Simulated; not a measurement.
# Ni2AsKO4, r2SCAN: a self-consistent calculation at fixed positions

Program: an electronic-structure code (development build), plane waves with its own PAW datasets. The cell is a known structure type with other elements put in, at an estimated volume. It was generated, and needn't be a real material.

## Input

Lengths are in Å, energies in eV and positions fractional. Keys for the starting density, mixing and convergence are left out.

```yaml
crystal:
  lattice:
    - [-2.81795226, 2.81795226, 3.38041583]
    - [2.81795226, -2.81795226, 3.38041583]
    - [2.81795226, 2.81795226, -3.38041583]
  atoms:
    - { symbol: Ni, position: [0.25, 0.75, 0.5] }
    - { symbol: Ni, position: [0.75, 0.25, 0.5] }
    - { symbol: As, position: [0.0, 0.0, 0.0] }
    - { symbol: K, position: [0.5, 0.5, 0.0] }
    - { symbol: O, position: [0.0315, 0.6965, 0.0] }
    - { symbol: O, position: [0.3035, 0.3035, 0.335] }
    - { symbol: O, position: [0.6965, 0.0315, 0.0] }
    - { symbol: O, position: [0.9685, 0.9685, 0.665] }
kpoints:
  mp_grid: { grid: [4, 4, 5], shift: [0.0, 0.0, 0.0] }
magnetization:
  spin_polarized: true
scf:
  occupations: { method: fermi_dirac }
hamiltonian:
  pseudopotentials: { kind: paw }
  xc: r2scan
basis:
  ecutwfc: 500
```

## Result

- Free energy: -20369.0764 eV per cell, -2546.1346 eV per atom (its zero depends on the PAW datasets)
- Energy extrapolated to zero smearing: -20369.0603 eV per cell
- Valence electrons: 84
- k-points at the start of the run: 27
- Spin: collinear
- Total spin moment of the cell: about 2.1 μB

Electrons near each atom are the smooth valence density's integral over a sphere (radii in Å: Ni 1.38, As 1.40, K 1.40, O 0.95). The spheres may overlap, only waves up to 11 Å⁻¹ are summed, and the values aren't ionic charges. The spin moments are the program's own, from other spheres that don't overlap.

| Atom | Electrons | Spin moment, μB |
|---|---|---|
| Ni 1 | 17.10 | 1.03 |
| Ni 2 | 17.10 | 1.03 |
| As 3 | 17.95 | 0.00 |
| K 4 | 7.91 | 0.00 |
| O 5 | 5.87 | 0.02 |
| O 6 | 5.87 | 0.02 |
| O 7 | 5.87 | 0.02 |
| O 8 | 5.87 | 0.02 |

Long-wave Fourier components of the smooth valence density, as its integral over the cell times exp(-iG·r), in electrons:

| h k l | d, Å | Re | Im |
|---|---|---|---|
| 0 1 0 | 4.329 | 12.1 | 0.00 |
| 0 1 -1 | 4.329 | 12.1 | 0.00 |
| 1 0 0 | 4.329 | 12.1 | 0.00 |
| 1 0 -1 | 4.329 | 12.1 | 0.00 |
| 0 0 1 | 3.985 | -7.66 | 0.00 |
| 1 -1 0 | 3.985 | -7.66 | 0.00 |
| 1 1 -1 | 3.380 | -15.0 | 0.00 |
| 1 -1 1 | 2.818 | 31.9 | 0.00 |
| 1 -1 -1 | 2.818 | 31.9 | 0.00 |
| 0 2 -1 | 2.578 | 37.7 | -12.1 |
| 1 1 0 | 2.578 | 37.7 | 12.1 |
| 1 1 -2 | 2.578 | 37.7 | 12.1 |
| 2 0 -1 | 2.578 | 37.7 | -12.1 |
| 0 1 1 | 2.362 | 1.97 | 8.44 |

This state isn't known to be the ground state.
